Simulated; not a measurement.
# Ni2Cl4, PBE: a self-consistent calculation at fixed positions

Program: an electronic-structure code (development build), plane waves with its own PAW datasets. The system is an isolated atom, molecule or cluster in a periodic box.

## Input

Lengths are in Å, energies in eV and positions fractional. Keys for the starting density, mixing and convergence are left out.

```yaml
crystal:
  lattice:
    - [14.508431, 0.0, 0.0]
    - [0.0, 14.508431, 0.0]
    - [0.0, 0.0, 14.508431]
  atoms:
    - { symbol: Ni, position: [0.5, 0.5, 0.5] }
    - { symbol: Cl, position: [0.560994993, 0.5, 0.379187854] }
    - { symbol: Cl, position: [0.366298944, 0.5, 0.512746438] }
    - { symbol: Cl, position: [0.560907556, 0.604120708, 0.58444515] }
    - { symbol: Cl, position: [0.560907556, 0.395879292, 0.58444515] }
    - { symbol: Ni, position: [0.621815113, 0.5, 0.6688903] }
kpoints:
  mp_grid: { grid: [1, 1, 1], shift: [0.0, 0.0, 0.0] }
magnetization:
  spin_polarized: false
scf:
  occupations: { method: fermi_dirac, width: 0.049 }
  lower_state_search: "off"
hamiltonian:
  pseudopotentials: { kind: paw }
  xc: pbe
basis:
  ecutwfc: 420
```

## Result

- Free energy: -15996.5194 eV per cell, -2666.0866 eV per atom (its zero depends on the PAW datasets)
- Energy extrapolated to zero smearing: -15996.4367 eV per cell
- Valence electrons: 64
- k-points at the start of the run: 1
- Spin: not polarised

Electrons near each atom are the smooth valence density's integral over a sphere (radii in Å: Ni 1.38, Cl 1.28). The spheres may overlap, only waves up to 11 Å⁻¹ are summed, and the values aren't ionic charges.

| Atom | Electrons |
|---|---|
| Ni 1 | 18.62 |
| Cl 2 | 6.33 |
| Cl 3 | 6.35 |
| Cl 4 | 6.30 |
| Cl 5 | 6.30 |
| Ni 6 | 17.44 |

Long-wave Fourier components of the smooth valence density, as its integral over the cell times exp(-iG·r), in electrons:

| h k l | d, Å | Re | Im |
|---|---|---|---|
| 0 0 1 | 14.508 | -49.9 | 18.0 |
| 0 1 0 | 14.508 | -59.8 | 0.00 |
| 1 0 0 | 14.508 | -54.0 | 14.6 |
| 0 1 1 | 10.259 | 46.4 | -16.3 |
| 0 1 -1 | 10.259 | 46.4 | 16.3 |
| 1 0 1 | 10.259 | 32.3 | -20.2 |
| 1 0 -1 | 10.259 | 53.7 | 6.19 |
| 1 1 0 | 10.259 | 50.3 | -13.4 |
| 1 -1 0 | 10.259 | 50.3 | -13.4 |
| 1 1 1 | 8.376 | -29.9 | 17.8 |
| 1 1 -1 | 8.376 | -50.1 | -5.70 |
| 1 -1 1 | 8.376 | -29.9 | 17.8 |
| 1 -1 -1 | 8.376 | -50.1 | -5.70 |
| 0 0 2 | 7.254 | 20.7 | -20.0 |

This state isn't known to be the ground state.
